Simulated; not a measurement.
# IAs4O6K, PBE: a self-consistent calculation at fixed positions

Program: an electronic-structure code (development build), plane waves with its own PAW datasets. The cell is disordered. It was generated, and needn't be a real material.

## Input

Lengths are in Å, energies in eV and positions fractional. Keys for the starting density, mixing and convergence are left out.

```yaml
crystal:
  lattice:
    - [6.295821, 0.198154, 0.400485]
    - [-0.488856, 6.40423, -0.589812]
    - [1.174749, -0.022011, 6.049314]
  atoms:
    - { symbol: I, position: [0.622425, 0.872216, 0.583943] }
    - { symbol: As, position: [0.301633, 0.304848, 0.196962] }
    - { symbol: As, position: [0.887518, 0.479808, 0.481447] }
    - { symbol: As, position: [0.160714, 0.700525, 0.739993] }
    - { symbol: As, position: [0.154982, 0.908939, 0.356989] }
    - { symbol: O, position: [0.660182, 0.510747, 0.876997] }
    - { symbol: O, position: [0.488952, 0.489095, 0.476468] }
    - { symbol: O, position: [0.506681, 0.261023, 0.720767] }
    - { symbol: O, position: [0.591294, 0.67081, 0.201535] }
    - { symbol: O, position: [0.33285, 0.64864, 0.04555] }
    - { symbol: O, position: [0.932047, 0.635599, 0.119428] }
    - { symbol: K, position: [0.826136, 0.102208, 0.054019] }
kpoints:
  mp_grid: { grid: [3, 3, 3], shift: [0.5, 0.0, 0.0] }
magnetization:
  spin_polarized: false
scf:
  occupations: { method: fermi_dirac }
hamiltonian:
  pseudopotentials: { kind: paw }
  xc: pbe
basis:
  ecutwfc: 420
```

## Result

- Free energy: -31856.6884 eV per cell, -2654.7240 eV per atom (its zero depends on the PAW datasets)
- Energy extrapolated to zero smearing: -31856.5389 eV per cell
- Valence electrons: 122
- k-points at the start of the run: 14
- Spin: not polarised

Electrons near each atom are the smooth valence density's integral over a sphere (radii in Å: I 1.40, As 1.40, O 0.95, K 1.40). The spheres may overlap, only waves up to 11 Å⁻¹ are summed, and the values aren't ionic charges.

| Atom | Electrons |
|---|---|
| I 1 | 14.90 |
| As 2 | 13.44 |
| As 3 | 13.49 |
| As 4 | 13.49 |
| As 5 | 13.52 |
| O 6 | 5.21 |
| O 7 | 5.26 |
| O 8 | 5.21 |
| O 9 | 5.20 |
| O 10 | 5.27 |
| O 11 | 5.27 |
| K 12 | 7.80 |

Long-wave Fourier components of the smooth valence density, as the integral over the cell of the density times exp(-iG·r), in electrons:

| h k l | d, Å | Re | Im |
|---|---|---|---|
| 0 1 0 | 6.410 | -15.7 | 19.9 |
| 1 0 0 | 6.106 | -3.24 | -4.30 |
| 0 0 1 | 5.934 | -14.8 | -8.42 |
| 1 0 1 | 4.909 | -11.3 | -12.6 |
| 0 1 -1 | 4.585 | 7.20 | -7.78 |
| 1 -1 0 | 4.475 | -1.18 | -9.25 |
| 1 1 0 | 4.369 | 2.36 | 4.46 |
| 0 1 1 | 4.156 | -13.0 | -9.83 |
| 1 -1 1 | 4.102 | 5.67 | -13.7 |
| 1 0 -1 | 3.808 | 9.33 | 1.42 |
| 1 1 1 | 3.721 | 0.86 | 15.3 |
| 1 1 -1 | 3.346 | 19.7 | 6.60 |
| 1 -1 -1 | 3.207 | 9.70 | 27.4 |
| 0 2 0 | 3.205 | -0.89 | 6.30 |

This state isn't known to be the ground state.
